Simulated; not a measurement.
# Hg2AgHf, r2SCANh: a self-consistent calculation at fixed positions

Program: an electronic-structure code (development build), plane waves with its own PAW datasets. The cell is a known structure type with other elements put in, then strained and with its atoms displaced. It was generated, and needn't be a real material.

## Input

Lengths are in Å, energies in eV and positions fractional. Keys for the starting density, mixing and convergence are left out.

```yaml
crystal:
  lattice:
    - [0.005849, 3.623212, 3.586252]
    - [3.5773, 0.013995, 3.578105]
    - [3.593386, 3.631152, -0.002091]
  atoms:
    - { symbol: Hg, position: [0.993626, 0.080926, 0.950951] }
    - { symbol: Hg, position: [0.764528, 0.715991, 0.756073] }
    - { symbol: Ag, position: [0.477248, 0.510014, 0.503906] }
    - { symbol: Hf, position: [0.277627, 0.287847, 0.245474] }
kpoints:
  mp_grid: { grid: [3, 3, 3], shift: [0, 0, 0] }
magnetization:
  spin_polarized: false
scf:
  occupations: { method: fermi_dirac }
hamiltonian:
  pseudopotentials: { kind: paw }
  xc: r2scanh
basis:
  ecutwfc: 500
```

## Result

The hybrid ran on the mesh above. Its free energy and density were then corrected to a 4×4×4 mesh, by adding the change that an r2SCAN run showed between the two meshes.

- Free energy: -50986.9402 eV per cell, -12746.7351 eV per atom (its zero depends on the PAW datasets)
- Valence electrons: 85
- k-points at the start of the run: 14
- Spin: not polarised

Electrons near each atom are the smooth valence density's integral over a sphere (radii in Å: Hg 1.40, Ag 1.40, Hf 1.40). The spheres may overlap, only waves up to 11 Å⁻¹ are summed, and the values aren't ionic charges.

| Atom | Electrons |
|---|---|
| Hg 1 | 18.70 |
| Hg 2 | 18.58 |
| Ag 3 | 18.05 |
| Hf 4 | 23.60 |

Long-wave Fourier components of the smooth valence density, as its integral over the cell times exp(-iG·r), in electrons:

| h k l | d, Å | Re | Im |
|---|---|---|---|
| 0 0 1 | 4.161 | 0.69 | 0.05 |
| 1 1 1 | 4.158 | 9.07 | 0.23 |
| 1 0 0 | 4.149 | -1.76 | -6.30 |
| 0 1 0 | 4.137 | -9.73 | -11.3 |
| 1 0 1 | 3.620 | -5.59 | 11.2 |
| 1 1 0 | 3.583 | -4.77 | 0.66 |
| 0 1 1 | 3.582 | -4.62 | -2.54 |
| 1 1 2 | 2.554 | 46.6 | -2.89 |
| 2 1 1 | 2.549 | 45.1 | -7.24 |
| 0 1 -1 | 2.545 | 43.4 | -9.53 |
| 1 -1 0 | 2.539 | 45.3 | 5.57 |
| 1 0 -1 | 2.537 | 46.6 | -4.59 |
| 1 2 1 | 2.530 | 41.8 | -12.4 |
| 2 1 2 | 2.183 | -6.92 | -2.64 |

This state isn't known to be the ground state.
